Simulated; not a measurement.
# Au2Lu, PBE: a self-consistent calculation at fixed positions

Program: an electronic-structure code (development build), plane waves with its own PAW datasets. The cell is a known structure type with other elements put in, at an estimated volume. It was generated, and needn't be a real material.

## Input

Lengths are in Å, energies in eV and positions fractional. Keys for the starting density, mixing and convergence are left out.

```yaml
crystal:
  lattice:
    - [4.695759, 0.0, 0.0]
    - [-2.347879, 4.06665, 0.0]
    - [0.0, 0.0, 3.06962]
  atoms:
    - { symbol: Au, position: [0.3333, 0.6667, 0.45] }
    - { symbol: Au, position: [0.6667, 0.3333, 0.55] }
    - { symbol: Lu, position: [0.0, 0.0, 0.0] }
kpoints:
  mp_grid: { grid: [5, 5, 6], shift: [0.0, 0.0, 0.0] }
magnetization:
  spin_polarized: false
scf:
  occupations: { method: fermi_dirac }
  lower_state_search: "off"
hamiltonian:
  pseudopotentials: { kind: paw }
  xc: pbe
basis:
  ecutwfc: 420
```

## Result

- Free energy: -41033.0430 eV per cell, -13677.6810 eV per atom (its zero depends on the PAW datasets)
- Energy extrapolated to zero smearing: -41033.0101 eV per cell
- Valence electrons: 63
- k-points at the start of the run: 48
- Spin: not polarised

Electrons near each atom are the smooth valence density's integral over a sphere (radii in Å: Au 1.40, Lu 1.40). The spheres may overlap, only waves up to 11 Å⁻¹ are summed, and the values aren't ionic charges.

| Atom | Electrons |
|---|---|
| Au 1 | 17.97 |
| Au 2 | 17.97 |
| Lu 3 | 22.89 |

Long-wave Fourier components of the smooth valence density, as its integral over the cell times exp(-iG·r), in electrons:

| h k l | d, Å | Re | Im |
|---|---|---|---|
| 0 1 0 | 4.067 | 5.41 | 0.00 |
| 1 0 0 | 4.067 | 5.41 | 0.00 |
| 1 -1 0 | 4.067 | 5.39 | 0.00 |
| 0 0 1 | 3.070 | -5.36 | 0.00 |
| 0 1 1 | 2.450 | 29.0 | 0.00 |
| 0 1 -1 | 2.450 | 18.9 | 0.00 |
| 1 0 1 | 2.450 | 18.9 | 0.00 |
| 1 0 -1 | 2.450 | 29.0 | 0.00 |
| 1 -1 1 | 2.450 | 29.0 | 0.00 |
| 1 -1 -1 | 2.450 | 18.9 | 0.00 |
| 1 1 0 | 2.348 | 32.3 | 0.00 |
| 1 -2 0 | 2.348 | 32.3 | 0.00 |
| 2 -1 0 | 2.348 | 32.3 | 0.00 |
| 0 2 0 | 2.033 | 5.50 | 0.00 |

This state isn't known to be the ground state.
